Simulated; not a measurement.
# Pr2O2Br2, a composed functional: a self-consistent calculation at fixed positions

Program: an electronic-structure code (development build), plane waves with its own PAW datasets. The cell is a known structure type with other elements put in, at an estimated volume. It was generated, and needn't be a real material.

## Input

Lengths are in Å, energies in eV and positions fractional. Keys for the starting density, mixing and convergence are left out.

```yaml
crystal:
  lattice:
    - [4.248563, 0.0, 0.0]
    - [0.0, 4.248563, 0.0]
    - [0.0, 0.0, 7.099504]
  atoms:
    - { symbol: Pr, position: [0.0, 0.5, 0.178] }
    - { symbol: Pr, position: [0.5, 0.0, 0.822] }
    - { symbol: O, position: [0.0, 0.0, 0.0] }
    - { symbol: O, position: [0.5, 0.5, 0.0] }
    - { symbol: Br, position: [0.0, 0.5, 0.635] }
    - { symbol: Br, position: [0.5, 0.0, 0.365] }
kpoints:
  mp_grid: { grid: [4, 4, 3], shift: [0.0, 0.0, 0.0] }
magnetization:
  spin_polarized: false
scf:
  occupations: { method: fermi_dirac }
  lower_state_search: "off"
hamiltonian:
  pseudopotentials: { kind: paw }
  xc: { exchange: rpbe, correlation: pbe }
basis:
  ecutwfc: 420
```

## Result

- Free energy: -20616.5108 eV per cell, -3436.0851 eV per atom (its zero depends on the PAW datasets)
- Energy extrapolated to zero smearing: -20616.0033 eV per cell
- Valence electrons: 52
- k-points at the start of the run: 12
- Spin: not polarised

Electrons near each atom are the smooth valence density's integral over a sphere (radii in Å: Pr 1.40, O 0.95, Br 1.40). The spheres may overlap, only waves up to 11 Å⁻¹ are summed, and the values aren't ionic charges.

| Atom | Electrons |
|---|---|
| Pr 1 | 10.32 |
| Pr 2 | 10.32 |
| O 3 | 5.62 |
| O 4 | 5.62 |
| Br 5 | 6.14 |
| Br 6 | 6.14 |

Long-wave Fourier components of the smooth valence density, as its integral over the cell times exp(-iG·r), in electrons:

| h k l | d, Å | Re | Im |
|---|---|---|---|
| 0 0 1 | 7.099 | 13.1 | 0.00 |
| 0 1 1 | 3.646 | 0.00 | 6.88 |
| 0 1 -1 | 3.646 | 0.00 | -6.88 |
| 1 0 1 | 3.646 | 0.00 | -6.88 |
| 1 0 -1 | 3.646 | 0.00 | 6.88 |
| 0 0 2 | 3.550 | 0.62 | 0.00 |
| 1 1 0 | 3.004 | -7.93 | 0.00 |
| 1 -1 0 | 3.004 | -7.93 | 0.00 |
| 1 1 1 | 2.767 | 7.51 | 0.00 |
| 1 1 -1 | 2.767 | 7.51 | 0.00 |
| 1 -1 1 | 2.767 | 7.51 | 0.00 |
| 1 -1 -1 | 2.767 | 7.51 | 0.00 |
| 0 1 2 | 2.724 | 0.00 | 12.4 |
| 0 1 -2 | 2.724 | 0.00 | -12.4 |

This state isn't known to be the ground state.
